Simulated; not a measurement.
# CaPdBi, r2SCAN: a self-consistent calculation at fixed positions

Program: an electronic-structure code (development build), plane waves with its own PAW datasets. The cell is a known structure type with other elements put in, then strained and with its atoms displaced. It was generated, and needn't be a real material.

## Input

Lengths are in Å, energies in eV and positions fractional. Keys for the starting density, mixing and convergence are left out.

```yaml
crystal:
  lattice:
    - [0.004595, 3.298502, 3.303822]
    - [3.30751, -0.001077, 3.309494]
    - [3.305399, 3.302064, 0.001034]
  atoms:
    - { symbol: Ca, position: [0.033705, 0.960984, 0.989382] }
    - { symbol: Pd, position: [0.251537, 0.236732, 0.269632] }
    - { symbol: Bi, position: [0.505948, 0.503327, 0.481453] }
kpoints:
  mp_grid: { grid: [5, 5, 5], shift: [0.0, 0.5, 0.0] }
magnetization:
  spin_polarized: false
scf:
  occupations: { method: fermi_dirac }
  lower_state_search: "off"
hamiltonian:
  pseudopotentials: { kind: paw }
  xc: r2scan
basis:
  ecutwfc: 500
```

## Result

- Free energy: -21220.6706 eV per cell, -7073.5569 eV per atom (its zero depends on the PAW datasets)
- Energy extrapolated to zero smearing: -21220.6396 eV per cell
- Valence electrons: 43
- k-points at the start of the run: 63
- Spin: not polarised

Electrons near each atom are the smooth valence density's integral over a sphere (radii in Å: Ca 1.40, Pd 1.40, Bi 1.40). The spheres may overlap, only waves up to 11 Å⁻¹ are summed, and the values aren't ionic charges.

| Atom | Electrons |
|---|---|
| Ca 1 | 8.57 |
| Pd 2 | 17.43 |
| Bi 3 | 12.99 |

Long-wave Fourier components of the smooth valence density, as the integral over the cell of the density times exp(-iG·r), in electrons:

| h k l | d, Å | Re | Im |
|---|---|---|---|
| 0 1 0 | 3.818 | -2.26 | -11.8 |
| 1 1 1 | 3.817 | -2.52 | 13.8 |
| 0 0 1 | 3.815 | -4.84 | -14.3 |
| 1 0 0 | 3.809 | -3.45 | -14.7 |
| 1 1 0 | 3.306 | 2.23 | -1.23 |
| 0 1 1 | 3.304 | 1.88 | 3.19 |
| 1 0 1 | 3.301 | 2.22 | 1.48 |
| 1 2 1 | 2.340 | 18.9 | 2.01 |
| 0 1 -1 | 2.338 | 18.9 | 1.88 |
| 1 1 2 | 2.336 | 18.9 | 0.14 |
| 1 0 -1 | 2.335 | 18.9 | -1.03 |
| 1 -1 0 | 2.334 | 18.7 | -2.87 |
| 2 1 1 | 2.334 | 19.1 | -0.92 |
| 1 2 0 | 1.995 | -2.01 | 8.56 |

This state isn't known to be the ground state.
